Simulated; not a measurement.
# Al2Cu4Mn2, a composed functional: a self-consistent calculation at fixed positions

Program: an electronic-structure code (development build), plane waves with its own PAW datasets. The cell is strained, with displaced atoms. It was generated, and needn't be a real material.

## Input

Lengths are in Å, energies in eV and positions fractional. Keys for the starting density, mixing and convergence are left out.

```yaml
crystal:
  lattice:
    - [-2.937337, -0.003514, 3.001012]
    - [3.033433, 0.012471, 3.097107]
    - [0.015985, 5.940808, 0.008957]
  atoms:
    - { symbol: Al, position: [0.014069, 0.075407, 0.996382] }
    - { symbol: Al, position: [0.470459, 0.466201, 0.515324] }
    - { symbol: Cu, position: [0.981302, 0.497533, 0.293624] }
    - { symbol: Cu, position: [0.591423, 0.943821, 0.769867] }
    - { symbol: Cu, position: [0.003037, 0.474507, 0.789627] }
    - { symbol: Cu, position: [0.533384, 0.012338, 0.210699] }
    - { symbol: Mn, position: [0.953803, 0.018838, 0.485573] }
    - { symbol: Mn, position: [0.506484, 0.500987, 0.002406] }
kpoints:
  mp_grid: { grid: [3, 3, 2], shift: [0, 0, 0] }
magnetization:
  spin_polarized: false
scf:
  occupations: { method: fermi_dirac, width: 0.0227 }
hamiltonian:
  pseudopotentials: { kind: paw }
  xc: { preset: r2scan0, exx: 0.062 }
basis:
  ecutwfc: 500
```

## Result

The hybrid ran on the mesh above. Its free energy and density were then corrected to a 4×4×3 mesh, by adding the change that an r2SCAN run showed between the two meshes.

- Free energy: -35405.0327 eV per cell, -4425.6291 eV per atom (its zero depends on the PAW datasets)
- Valence electrons: 112
- k-points at the start of the run: 10
- Spin: not polarised

Electrons near each atom are the smooth valence density's integral over a sphere (radii in Å: Al 1.40, Cu 1.40, Mn 1.40). The spheres may overlap, only waves up to 11 Å⁻¹ are summed, and the values aren't ionic charges.

| Atom | Electrons |
|---|---|
| Al 1 | 2.52 |
| Al 2 | 2.14 |
| Cu 3 | 18.78 |
| Cu 4 | 18.90 |
| Cu 5 | 18.89 |
| Cu 6 | 18.81 |
| Mn 7 | 14.47 |
| Mn 8 | 14.55 |

Long-wave Fourier components of the smooth valence density, as its integral over the cell times exp(-iG·r), in electrons:

| h k l | d, Å | Re | Im |
|---|---|---|---|
| 0 0 1 | 5.941 | 6.17 | -0.69 |
| 0 1 0 | 4.334 | -1.10 | -0.83 |
| 1 0 0 | 4.198 | 2.41 | 17.7 |
| 0 1 1 | 3.511 | -19.4 | -0.40 |
| 0 1 -1 | 3.492 | -10.5 | 2.41 |
| 1 0 -1 | 3.431 | -23.1 | -2.53 |
| 1 0 1 | 3.426 | -28.8 | -0.32 |
| 1 1 0 | 3.048 | -35.7 | 4.60 |
| 1 -1 0 | 2.984 | -31.2 | 18.8 |
| 0 0 2 | 2.970 | -30.5 | 12.8 |
| 1 1 1 | 2.715 | -3.40 | -2.62 |
| 1 1 -1 | 2.709 | -5.53 | 0.56 |
| 1 -1 -1 | 2.672 | 9.47 | -5.46 |
| 1 -1 1 | 2.661 | -15.7 | 2.99 |

This state isn't known to be the ground state.
